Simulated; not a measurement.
# K2As2Sn2, r2SCAN: a self-consistent calculation at fixed positions

Program: an electronic-structure code (development build), plane waves with its own PAW datasets. The cell matches entry 1540290 of the Crystallography Open Database, at 0.969 times its volume per atom.

## Input

Lengths are in Å, energies in eV and positions fractional. Keys for the starting density, mixing and convergence are left out.

```yaml
crystal:
  lattice:
    - [4.06078249, 0.0, 0.0]
    - [-2.03039125, 3.51674531, 0.0]
    - [0.0, 0.0, 12.71221269]
  atoms:
    - { symbol: K, position: [0.3333, 0.6667, 0.0] }
    - { symbol: K, position: [0.6666, 0.3333, 0.5] }
    - { symbol: As, position: [0.3333, 0.6667, 0.6709] }
    - { symbol: As, position: [0.6666, 0.3333, 0.1709] }
    - { symbol: Sn, position: [0.0, 0.0, 0.2742] }
    - { symbol: Sn, position: [0.0, 0.0, 0.7742] }
kpoints:
  mp_grid: { grid: [5, 5, 2], shift: [0.0, 0.0, 0.5] }
magnetization:
  spin_polarized: false
scf:
  occupations: { method: fermi_dirac }
  lower_state_search: "off"
hamiltonian:
  pseudopotentials: { kind: paw }
  xc: r2scan
basis:
  ecutwfc: 500
```

## Result

- Free energy: -24894.2745 eV per cell, -4149.0458 eV per atom (its zero depends on the PAW datasets)
- Energy extrapolated to zero smearing: -24894.2743 eV per cell
- Valence electrons: 76
- k-points at the start of the run: 15
- Spin: not polarised

Electrons near each atom are the smooth valence density's integral over a sphere (radii in Å: K 1.40, As 1.40, Sn 1.40). The spheres may overlap, only waves up to 11 Å⁻¹ are summed, and the values aren't ionic charges.

| Atom | Electrons |
|---|---|
| K 1 | 7.87 |
| K 2 | 7.87 |
| As 3 | 14.15 |
| As 4 | 14.15 |
| Sn 5 | 12.24 |
| Sn 6 | 12.24 |

Long-wave Fourier components of the smooth valence density, as its integral over the cell times exp(-iG·r), in electrons:

| h k l | d, Å | Re | Im |
|---|---|---|---|
| 0 0 2 | 6.356 | -22.8 | -15.5 |
| 0 1 0 | 3.517 | 1.68 | 0.00 |
| 1 -1 0 | 3.517 | 1.68 | -0.01 |
| 1 0 0 | 3.517 | 1.68 | -0.01 |
| 0 1 1 | 3.389 | -16.7 | 0.61 |
| 0 1 -1 | 3.389 | 16.7 | 0.61 |
| 1 -1 1 | 3.389 | -16.7 | 0.60 |
| 1 -1 -1 | 3.389 | 16.7 | 0.61 |
| 1 0 1 | 3.389 | 16.7 | -0.60 |
| 1 0 -1 | 3.389 | -16.7 | -0.61 |
| 0 0 4 | 3.178 | 15.7 | 9.20 |
| 0 1 2 | 3.077 | -15.4 | 13.8 |
| 0 1 -2 | 3.077 | -15.4 | -13.8 |
| 1 -1 2 | 3.077 | -15.4 | 13.8 |

This state isn't known to be the ground state.
